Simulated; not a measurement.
# YbS2Rb, r2SCAN: a self-consistent calculation at fixed positions

Program: an electronic-structure code (development build), plane waves with its own PAW datasets. The cell is a known structure type with other elements put in, at an estimated volume. It was generated, and needn't be a real material.

## Input

Lengths are in Å, energies in eV and positions fractional. Keys for the starting density, mixing and convergence are left out.

```yaml
crystal:
  lattice:
    - [2.06454431, 3.57589527, 0.0]
    - [-2.06454431, 3.57589527, 0.0]
    - [-2.06454431, 1.19196141, 7.51321838]
  atoms:
    - { symbol: Yb, position: [0.5, 0.0, 0.5] }
    - { symbol: S, position: [0.2327, 0.5346, 0.6981] }
    - { symbol: S, position: [0.7673, 0.4654, 0.3019] }
    - { symbol: Rb, position: [0.0, 0.0, 0.0] }
kpoints:
  mp_grid: { grid: [5, 5, 3], shift: [0.0, 0.0, 0.5] }
magnetization:
  spin_polarized: false
scf:
  occupations: { method: fermi_dirac }
  lower_state_search: standard
hamiltonian:
  pseudopotentials: { kind: paw }
  xc: r2scan
basis:
  ecutwfc: 500
```

## Result

- Free energy: -18902.8681 eV per cell, -4725.7170 eV per atom (its zero depends on the PAW datasets)
- Energy extrapolated to zero smearing: -18902.7646 eV per cell
- Valence electrons: 45
- k-points at the start of the run: 24
- Spin: not polarised

Electrons near each atom are the smooth valence density's integral over a sphere (radii in Å: Yb 1.40, S 1.32, Rb 1.40). The spheres may overlap, only waves up to 11 Å⁻¹ are summed, and the values aren't ionic charges.

| Atom | Electrons |
|---|---|
| Yb 1 | 21.87 |
| S 2 | 5.33 |
| S 3 | 5.33 |
| Rb 4 | 7.49 |

Long-wave Fourier components of the smooth valence density, as the integral over the cell of the density times exp(-iG·r), in electrons:

| h k l | d, Å | Re | Im |
|---|---|---|---|
| 0 0 1 | 7.513 | -17.9 | 0.00 |
| 0 0 2 | 3.757 | 17.7 | 0.00 |
| 1 1 0 | 3.532 | -12.0 | 0.00 |
| 0 1 1 | 3.532 | -12.0 | 0.00 |
| 1 0 0 | 3.532 | -12.0 | 0.00 |
| 0 1 0 | 3.408 | 16.0 | 0.00 |
| 1 0 -1 | 3.408 | 16.0 | 0.00 |
| 1 1 1 | 3.408 | 16.0 | 0.00 |
| 1 1 -1 | 3.019 | 25.6 | 0.00 |
| 0 1 2 | 3.019 | 25.6 | 0.00 |
| 1 0 1 | 3.019 | 25.6 | 0.00 |
| 0 1 -1 | 2.801 | -9.47 | 0.00 |
| 1 0 -2 | 2.801 | -9.47 | 0.00 |
| 1 1 2 | 2.801 | -9.47 | 0.00 |

This state isn't known to be the ground state.
